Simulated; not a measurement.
# Ti2N2Cl, PBE with spin-orbit coupling: a self-consistent calculation at fixed positions

Program: an electronic-structure code (development build), plane waves with its own PAW datasets. The cell is a crystal's, with a point defect. It was generated, and needn't be a real material.

## Input

Lengths are in Å, energies in eV and positions fractional. Keys for the starting density, mixing and convergence are left out.

```yaml
crystal:
  lattice:
    - [3.769304, -0.041486, -0.154293]
    - [-0.03538, 3.262682, 0.025095]
    - [-0.327367, 0.062433, 8.338203]
  atoms:
    - { symbol: Ti, position: [0.007051, 0.5406, 0.104508], spin: 1, spin_axis: [-0.03923, 0.00748, 0.9992] }
    - { symbol: Ti, position: [0.521869, 0.00873, 0.921014], spin: 1, spin_axis: [-0.03923, 0.00748, 0.9992] }
    - { symbol: "N", position: [0.01279, 0.013801, 0.92926] }
    - { symbol: "N", position: [0.485279, 0.521542, 0.083659] }
    - { symbol: Cl, position: [0.024709, 0.066229, 0.310912] }
kpoints:
  mp_grid: { grid: [5, 6, 2], shift: [0.0, 0.5, 0.0] }
magnetization:
  noncollinear: true
  spin_orbit: true
scf:
  occupations: { method: fermi_dirac }
hamiltonian:
  pseudopotentials: { kind: paw_fr }
  xc: pbe
basis:
  ecutwfc: 420
```

## Result

- Free energy: -6852.1399 eV per cell, -1370.4280 eV per atom (its zero depends on the PAW datasets)
- Energy extrapolated to zero smearing: -6852.0875 eV per cell
- Valence electrons: 41
- k-points at the start of the run: 60
- Spin: spinor wavefunctions
- Total spin moment of the cell: about (0.0, 0.0, 0.5) μB

Electrons near each atom are the smooth valence density's integral over a sphere (radii in Å: Ti 1.40, N 1.02, Cl 1.28). The spheres may overlap, only waves up to 11 Å⁻¹ are summed, and the values aren't ionic charges. The spin moments are the program's own, under a smooth weight round each atom that overlaps its neighbours', so an atom can show some of a neighbour's spin and they needn't add up to the total.

| Atom | Electrons | Spin moment (x, y, z), μB |
|---|---|---|
| Ti 1 | 11.83 | 0.00, 0.00, 0.09 |
| Ti 2 | 11.69 | -0.01, 0.00, 0.29 |
| N 3 | 5.02 | 0.00, 0.00, 0.03 |
| N 4 | 5.02 | 0.00, 0.00, 0.02 |
| Cl 5 | 6.30 | 0.00, 0.00, 0.01 |

Long-wave Fourier components of the smooth valence density, as its integral over the cell times exp(-iG·r), in electrons:

| h k l | d, Å | Re | Im |
|---|---|---|---|
| 0 0 1 | 8.317 | 24.5 | -7.87 |
| 0 0 2 | 4.159 | 8.51 | 1.94 |
| 1 0 0 | 3.760 | 4.66 | -0.56 |
| 1 0 -1 | 3.534 | -0.63 | 9.20 |
| 1 0 1 | 3.328 | -3.25 | -8.03 |
| 0 1 0 | 3.262 | 3.90 | 0.11 |
| 0 1 1 | 3.051 | 0.12 | 9.80 |
| 0 1 -1 | 3.022 | -0.51 | -6.17 |
| 1 0 -2 | 2.907 | -3.31 | 5.38 |
| 0 0 3 | 2.772 | 1.60 | 1.92 |
| 1 0 2 | 2.684 | -4.56 | -4.25 |
| 0 1 2 | 2.584 | 3.71 | 19.2 |
| 0 1 -2 | 2.549 | -2.58 | -16.7 |
| 1 -1 0 | 2.490 | -3.99 | 0.59 |

This state isn't known to be the ground state.
